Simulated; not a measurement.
# OLa, PBE: a self-consistent calculation at fixed positions

Program: an electronic-structure code (development build), plane waves with its own PAW datasets. The cell is a known structure type with other elements put in, then strained and with its atoms displaced. It was generated, and needn't be a real material.

## Input

Lengths are in Å, energies in eV and positions fractional. Keys for the starting density, mixing and convergence are left out.

```yaml
crystal:
  lattice:
    - [-0.003019, 2.649358, 2.662854]
    - [2.709393, -0.016014, 2.675848]
    - [2.680123, 2.633083, 0.013256]
  atoms:
    - { symbol: O, position: [0.499102, 0.513567, 0.498363] }
    - { symbol: La, position: [0.983383, 0.004553, 0.999244] }
kpoints:
  mp_grid: { grid: [6, 6, 6], shift: [0.5, 0.0, 0.5] }
magnetization:
  spin_polarized: false
scf:
  occupations: { method: fermi_dirac, width: 0.0196 }
  lower_state_search: "off"
hamiltonian:
  pseudopotentials: { kind: paw }
  xc: pbe
basis:
  ecutwfc: 420
```

## Result

- Free energy: -6820.5629 eV per cell, -3410.2814 eV per atom (its zero depends on the PAW datasets)
- Energy extrapolated to zero smearing: -6820.5623 eV per cell
- Valence electrons: 17
- k-points at the start of the run: 108
- Spin: not polarised

Electrons near each atom are the smooth valence density's integral over a sphere (radii in Å: O 0.95, La 1.40). The spheres may overlap, only waves up to 11 Å⁻¹ are summed, and the values aren't ionic charges.

| Atom | Electrons |
|---|---|
| O 1 | 5.57 |
| La 2 | 8.26 |

Long-wave Fourier components of the smooth valence density, as its integral over the cell times exp(-iG·r), in electrons:

| h k l | d, Å | Re | Im |
|---|---|---|---|
| 0 1 0 | 3.104 | -0.33 | 0.27 |
| 1 0 0 | 3.084 | -0.39 | 0.41 |
| 1 1 1 | 3.080 | -0.38 | 0.66 |
| 0 0 1 | 3.060 | -0.40 | -0.03 |
| 0 1 1 | 2.696 | 7.48 | -0.39 |
| 1 1 0 | 2.663 | 7.33 | -0.09 |
| 1 0 1 | 2.649 | 7.25 | 0.41 |
| 1 2 1 | 1.904 | 3.87 | -0.37 |
| 1 -1 0 | 1.901 | 3.88 | 0.40 |
| 1 0 -1 | 1.885 | 3.80 | 0.09 |
| 1 1 2 | 1.878 | 3.77 | -0.07 |
| 2 1 1 | 1.878 | 3.76 | 0.02 |
| 0 1 -1 | 1.878 | 3.77 | -0.29 |
| 0 2 1 | 1.631 | -1.63 | 0.31 |

This state isn't known to be the ground state.
